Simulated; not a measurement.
# Mg4Sn4Sr4, PBE: a self-consistent calculation at fixed positions

Program: an electronic-structure code (development build), plane waves with its own PAW datasets. The cell is strained, with displaced atoms. It was generated, and needn't be a real material.

## Input

Lengths are in Å, energies in eV and positions fractional. Keys for the starting density, mixing and convergence are left out.

```yaml
crystal:
  lattice:
    - [8.111443, -0.314466, 0.240918]
    - [-0.189141, 4.971133, -0.009142]
    - [0.257706, -0.016258, 9.022704]
  atoms:
    - { symbol: Mg, position: [0.624414, 0.28567, 0.065556] }
    - { symbol: Mg, position: [0.884936, 0.752841, 0.575136] }
    - { symbol: Mg, position: [0.133722, 0.256631, 0.45922] }
    - { symbol: Mg, position: [0.328925, 0.747617, 0.987146] }
    - { symbol: Sn, position: [0.304381, 0.254179, 0.124601] }
    - { symbol: Sn, position: [0.260217, 0.746898, 0.61268] }
    - { symbol: Sn, position: [0.823395, 0.326544, 0.424374] }
    - { symbol: Sn, position: [0.70583, 0.719367, 0.923463] }
    - { symbol: Sr, position: [0.506944, 0.223817, 0.669465] }
    - { symbol: Sr, position: [0.00081, 0.68221, 0.200257] }
    - { symbol: Sr, position: [0.969482, 0.265057, 0.819029] }
    - { symbol: Sr, position: [0.470817, 0.793486, 0.327631] }
kpoints:
  mp_grid: { grid: [3, 4, 2], shift: [0.0, 0.0, 0.5] }
magnetization:
  spin_polarized: false
scf:
  occupations: { method: fermi_dirac, width: 0.0435 }
  lower_state_search: "off"
hamiltonian:
  pseudopotentials: { kind: paw }
  xc: pbe
basis:
  ecutwfc: 420
```

## Result

- Free energy: -45972.6078 eV per cell, -3831.0507 eV per atom (its zero depends on the PAW datasets)
- Energy extrapolated to zero smearing: -45972.6047 eV per cell
- Valence electrons: 136
- k-points at the start of the run: 12
- Spin: not polarised

Electrons near each atom are the smooth valence density's integral over a sphere (radii in Å: Mg 1.40, Sn 1.40, Sr 1.40). The spheres may overlap, only waves up to 11 Å⁻¹ are summed, and the values aren't ionic charges.

| Atom | Electrons |
|---|---|
| Mg 1 | 9.05 |
| Mg 2 | 8.95 |
| Mg 3 | 8.97 |
| Mg 4 | 8.91 |
| Sn 5 | 12.43 |
| Sn 6 | 12.37 |
| Sn 7 | 12.47 |
| Sn 8 | 12.36 |
| Sr 9 | 8.04 |
| Sr 10 | 8.08 |
| Sr 11 | 8.02 |
| Sr 12 | 8.06 |

Long-wave Fourier components of the smooth valence density, as the integral over the cell of the density times exp(-iG·r), in electrons:

| h k l | d, Å | Re | Im |
|---|---|---|---|
| 0 0 1 | 9.011 | -2.22 | -2.24 |
| 1 0 0 | 8.084 | -0.78 | -3.06 |
| 1 0 1 | 6.199 | -23.6 | 3.60 |
| 1 0 -1 | 5.851 | -13.9 | 0.47 |
| 0 1 0 | 4.960 | -10.7 | 0.53 |
| 0 0 2 | 4.505 | 23.0 | -10.2 |
| 1 -1 0 | 4.380 | -9.49 | -5.24 |
| 0 1 -1 | 4.346 | 9.17 | -0.81 |
| 0 1 1 | 4.345 | -12.1 | 6.45 |
| 1 1 0 | 4.090 | -3.19 | -8.73 |
| 2 0 0 | 4.042 | -13.4 | 13.2 |
| 1 0 2 | 4.036 | -23.4 | 12.0 |
| 1 -1 1 | 3.989 | 9.26 | -3.14 |
| 1 -1 -1 | 3.891 | 14.3 | -3.54 |

This state isn't known to be the ground state.
